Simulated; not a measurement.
# GeBaAg2Se4, r2SCAN: a self-consistent calculation at fixed positions

Program: an electronic-structure code (development build), plane waves with its own PAW datasets. The cell is disordered. It was generated, and needn't be a real material.

## Input

Lengths are in Å, energies in eV and positions fractional. Keys for the starting density, mixing and convergence are left out.

```yaml
crystal:
  lattice:
    - [6.880912, 0.090563, 0.499592]
    - [-0.817737, 5.488724, -0.444284]
    - [0.45514, 0.276612, 6.369746]
  atoms:
    - { symbol: Ge, position: [0.609997, 0.115662, 0.667919] }
    - { symbol: Ba, position: [0.782466, 0.979269, 0.124889] }
    - { symbol: Ag, position: [0.318316, 0.603526, 0.214197] }
    - { symbol: Ag, position: [0.892474, 0.507779, 0.447794] }
    - { symbol: Se, position: [0.496234, 0.60763, 0.625622] }
    - { symbol: Se, position: [0.291233, 0.119013, 0.997131] }
    - { symbol: Se, position: [0.121539, 0.707905, 0.783937] }
    - { symbol: Se, position: [0.284931, 0.089791, 0.439691] }
kpoints:
  mp_grid: { grid: [3, 3, 3], shift: [0.5, 0.0, 0.5] }
magnetization:
  spin_polarized: false
scf:
  occupations: { method: fermi_dirac }
  lower_state_search: "off"
hamiltonian:
  pseudopotentials: { kind: paw }
  xc: r2scan
basis:
  ecutwfc: 500
```

## Result

- Free energy: -47387.6061 eV per cell, -5923.4508 eV per atom (its zero depends on the PAW datasets)
- Energy extrapolated to zero smearing: -47387.5333 eV per cell
- Valence electrons: 126
- k-points at the start of the run: 14
- Spin: not polarised

Electrons near each atom are the smooth valence density's integral over a sphere (radii in Å: Ge 1.40, Ba 1.40, Ag 1.40, Se 1.40). The spheres may overlap, only waves up to 11 Å⁻¹ are summed, and the values aren't ionic charges.

| Atom | Electrons |
|---|---|
| Ge 1 | 12.52 |
| Ba 2 | 7.27 |
| Ag 3 | 17.82 |
| Ag 4 | 17.90 |
| Se 5 | 14.80 |
| Se 6 | 14.82 |
| Se 7 | 14.81 |
| Se 8 | 14.74 |

Long-wave Fourier components of the smooth valence density, as the integral over the cell of the density times exp(-iG·r), in electrons:

| h k l | d, Å | Re | Im |
|---|---|---|---|
| 1 0 0 | 6.766 | -12.9 | -28.4 |
| 0 0 1 | 6.323 | -19.6 | 2.94 |
| 0 1 0 | 5.511 | -6.58 | 9.01 |
| 1 0 1 | 4.977 | -5.58 | -20.2 |
| 1 -1 0 | 4.584 | -15.3 | -12.6 |
| 1 0 -1 | 4.330 | 11.4 | -9.60 |
| 0 1 -1 | 4.213 | 21.2 | -5.80 |
| 0 1 1 | 4.098 | 12.7 | 5.99 |
| 1 1 0 | 4.017 | -3.79 | 1.98 |
| 1 -1 1 | 3.937 | 20.1 | -0.17 |
| 1 -1 -1 | 3.521 | -1.46 | 16.5 |
| 1 1 1 | 3.490 | -3.59 | 21.3 |
| 2 0 0 | 3.383 | -16.2 | 14.8 |
| 1 1 -1 | 3.300 | 16.5 | 10.3 |

This state isn't known to be the ground state.
